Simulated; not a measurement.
# K2Al2Si2O8, PBE: a self-consistent calculation at fixed positions

Program: an electronic-structure code (development build), plane waves with its own PAW datasets. The cell matches entry 9001818 of the Crystallography Open Database, at 1.027 times its volume per atom.

## Input

Lengths are in Å, energies in eV and positions fractional. Keys for the starting density, mixing and convergence are left out.

```yaml
crystal:
  lattice:
    - [2.601192, 4.505394, 0.0]
    - [-2.601192, 4.505394, 0.0]
    - [0.0, 0.0, 8.782618]
  atoms:
    - { symbol: K, position: [0.0, 0.0, 0.25] }
    - { symbol: K, position: [0.0, 0.0, 0.75] }
    - { symbol: Al, position: [0.33333, 0.33334, 0.0594] }
    - { symbol: Al, position: [0.66667, 0.66666, 0.5594] }
    - { symbol: Si, position: [0.33333, 0.33334, 0.4416] }
    - { symbol: Si, position: [0.66667, 0.66666, 0.9416] }
    - { symbol: O, position: [0.616, 0.395, 0.0] }
    - { symbol: O, position: [0.989, 0.616, 0.0] }
    - { symbol: O, position: [0.395, 0.989, 0.0] }
    - { symbol: O, position: [0.011, 0.605, 0.5] }
    - { symbol: O, position: [0.605, 0.384, 0.5] }
    - { symbol: O, position: [0.384, 0.011, 0.5] }
    - { symbol: O, position: [0.33333, 0.33334, 0.26] }
    - { symbol: O, position: [0.66667, 0.66666, 0.76] }
kpoints:
  mp_grid: { grid: [4, 4, 2], shift: [0.0, 0.0, 0.0] }
magnetization:
  spin_polarized: false
scf:
  occupations: { method: fermi_dirac, width: 0.0556 }
  lower_state_search: "off"
hamiltonian:
  pseudopotentials: { kind: paw }
  xc: pbe
basis:
  ecutwfc: 420
```

## Result

- Free energy: -9980.6385 eV per cell, -712.9028 eV per atom (its zero depends on the PAW datasets)
- Energy extrapolated to zero smearing: -9980.6385 eV per cell
- Valence electrons: 80
- k-points at the start of the run: 8
- Spin: not polarised

Electrons near each atom are the smooth valence density's integral over a sphere (radii in Å: K 1.40, Al 1.40, Si 1.40, O 0.95). The spheres may overlap, only waves up to 11 Å⁻¹ are summed, and the values aren't ionic charges.

| Atom | Electrons |
|---|---|
| K 1 | 7.83 |
| K 2 | 7.83 |
| Al 3 | 4.60 |
| Al 4 | 4.60 |
| Si 5 | 7.20 |
| Si 6 | 7.20 |
| O 7 | 5.90 |
| O 8 | 5.90 |
| O 9 | 5.90 |
| O 10 | 5.90 |
| O 11 | 5.90 |
| O 12 | 5.90 |
| O 13 | 5.93 |
| O 14 | 5.93 |

Long-wave Fourier components of the smooth valence density, as the integral over the cell of the density times exp(-iG·r), in electrons:

| h k l | d, Å | Re | Im |
|---|---|---|---|
| 1 1 0 | 4.505 | -1.22 | 0.00 |
| 0 1 0 | 4.505 | -1.22 | 0.00 |
| 1 0 0 | 4.505 | -1.22 | 0.00 |
| 0 0 2 | 4.391 | 13.2 | 2.30 |
| 1 1 1 | 4.009 | 10.8 | -2.94 |
| 1 1 -1 | 4.009 | -10.8 | -2.94 |
| 0 1 1 | 4.009 | -10.8 | 2.94 |
| 0 1 -1 | 4.009 | 10.8 | 2.94 |
| 1 0 1 | 4.009 | -10.8 | 2.94 |
| 1 0 -1 | 4.009 | 10.8 | 2.94 |
| 0 1 2 | 3.145 | -12.0 | -0.92 |
| 0 1 -2 | 3.145 | -12.0 | 0.92 |
| 1 0 2 | 3.145 | -12.0 | -0.92 |
| 1 0 -2 | 3.145 | -12.0 | 0.92 |

This state isn't known to be the ground state.
